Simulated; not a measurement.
# K4ZnAs2, PBE: a self-consistent calculation at fixed positions

Program: an electronic-structure code (development build), plane waves with its own PAW datasets. The cell is strained, with displaced atoms. It was generated, and needn't be a real material.

## Input

Lengths are in Å, energies in eV and positions fractional. Keys for the starting density, mixing and convergence are left out.

```yaml
crystal:
  lattice:
    - [5.890454, 0.01314, -0.027418]
    - [2.956198, 4.964653, 0.065791]
    - [2.906207, 1.80214, 8.829252]
  atoms:
    - { symbol: K, position: [0.777756, 0.795185, 0.623084] }
    - { symbol: K, position: [0.186361, 0.193408, 0.392502] }
    - { symbol: K, position: [0.614911, 0.631517, 0.148469] }
    - { symbol: K, position: [0.387768, 0.372715, 0.853439] }
    - { symbol: Zn, position: [0.999558, 0.005815, 0.003427] }
    - { symbol: As, position: [0.939873, 0.899006, 0.252688] }
    - { symbol: As, position: [0.107642, 0.094889, 0.73081] }
kpoints:
  mp_grid: { grid: [4, 4, 2], shift: [0.5, 0.5, 0.0] }
magnetization:
  spin_polarized: false
scf:
  occupations: { method: fermi_dirac, width: 0.0392 }
  lower_state_search: "off"
hamiltonian:
  pseudopotentials: { kind: paw }
  xc: pbe
basis:
  ecutwfc: 420
```

## Result

- Free energy: -19185.4601 eV per cell, -2740.7800 eV per atom (its zero depends on the PAW datasets)
- Energy extrapolated to zero smearing: -19185.4601 eV per cell
- Valence electrons: 78
- k-points at the start of the run: 16
- Spin: not polarised

Electrons near each atom are the smooth valence density's integral over a sphere (radii in Å: K 1.40, Zn 1.40, As 1.40). The spheres may overlap, only waves up to 11 Å⁻¹ are summed, and the values aren't ionic charges.

| Atom | Electrons |
|---|---|
| K 1 | 7.84 |
| K 2 | 7.85 |
| K 3 | 7.83 |
| K 4 | 7.83 |
| Zn 5 | 11.41 |
| As 6 | 14.10 |
| As 7 | 14.00 |

Long-wave Fourier components of the smooth valence density, as its integral over the cell times exp(-iG·r), in electrons:

| h k l | d, Å | Re | Im |
|---|---|---|---|
| 0 0 1 | 8.813 | 7.00 | 0.21 |
| 1 1 1 | 4.991 | 25.8 | -1.73 |
| 1 0 0 | 4.986 | 26.1 | -2.81 |
| 0 1 0 | 4.843 | 26.2 | 0.29 |
| 1 1 0 | 4.724 | 10.3 | -3.37 |
| 0 1 1 | 4.691 | 13.9 | 0.47 |
| 1 0 1 | 4.682 | 10.9 | -2.03 |
| 0 0 2 | 4.406 | -16.9 | -3.15 |
| 1 0 -1 | 4.063 | -10.6 | 3.81 |
| 1 1 2 | 4.041 | -9.57 | 0.31 |
| 0 1 -1 | 3.905 | -12.8 | 0.85 |
| 0 1 2 | 3.676 | 11.2 | -4.19 |
| 1 1 -1 | 3.646 | 9.46 | 5.86 |
| 1 0 2 | 3.609 | 9.63 | 0.53 |

This state isn't known to be the ground state.
